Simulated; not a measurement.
# Pt2Si2Tm, PBE: a self-consistent calculation at fixed positions

Program: an electronic-structure code (development build), plane waves with its own PAW datasets. The cell matches entry 1538202 of the Crystallography Open Database, at 1.000 times its volume per atom.

## Input

Lengths are in Å, energies in eV and positions fractional. Keys for the starting density, mixing and convergence are left out.

```yaml
crystal:
  lattice:
    - [0.0, 4.119625, 0.0]
    - [4.119625, 0.0, 0.0]
    - [2.059813, 2.059813, -4.9297]
  atoms:
    - { symbol: Pt, position: [0.75, 0.25, 0.5] }
    - { symbol: Pt, position: [0.25, 0.75, 0.5] }
    - { symbol: Si, position: [0.37, 0.37, 0.26] }
    - { symbol: Si, position: [0.63, 0.63, 0.74] }
    - { symbol: Tm, position: [0.0, 0.0, 0.0] }
kpoints:
  mp_grid: { grid: [5, 5, 4], shift: [0.5, 0.5, 0.0] }
magnetization:
  spin_polarized: false
scf:
  occupations: { method: fermi_dirac }
  lower_state_search: "off"
hamiltonian:
  pseudopotentials: { kind: paw }
  xc: pbe
basis:
  ecutwfc: 420
```

## Result

- Free energy: -39233.5175 eV per cell, -7846.7035 eV per atom (its zero depends on the PAW datasets)
- Energy extrapolated to zero smearing: -39233.3006 eV per cell
- Valence electrons: 67
- k-points at the start of the run: 33
- Spin: not polarised

Electrons near each atom are the smooth valence density's integral over a sphere (radii in Å: Pt 1.40, Si 1.40, Tm 1.40). The spheres may overlap, only waves up to 11 Å⁻¹ are summed, and the values aren't ionic charges.

| Atom | Electrons |
|---|---|
| Pt 1 | 17.42 |
| Pt 2 | 17.42 |
| Si 3 | 4.03 |
| Si 4 | 4.03 |
| Tm 5 | 20.86 |

Long-wave Fourier components of the smooth valence density, as its integral over the cell times exp(-iG·r), in electrons:

| h k l | d, Å | Re | Im |
|---|---|---|---|
| 0 0 1 | 4.930 | -10.3 | 0.00 |
| 0 1 0 | 3.801 | 15.3 | 0.00 |
| 0 1 1 | 3.801 | 15.3 | 0.00 |
| 1 0 0 | 3.801 | 15.3 | 0.00 |
| 1 0 1 | 3.801 | 15.3 | 0.00 |
| 1 1 1 | 2.913 | -3.72 | 0.00 |
| 1 -1 0 | 2.913 | -3.71 | 0.00 |
| 0 1 2 | 2.569 | 15.2 | 0.00 |
| 0 1 -1 | 2.569 | 15.2 | 0.00 |
| 1 0 2 | 2.569 | 15.2 | 0.00 |
| 1 0 -1 | 2.569 | 15.2 | 0.00 |
| 1 1 2 | 2.508 | 31.8 | 0.00 |
| 1 -1 1 | 2.508 | 31.8 | 0.00 |
| 1 -1 -1 | 2.508 | 31.8 | 0.00 |

This state isn't known to be the ground state.
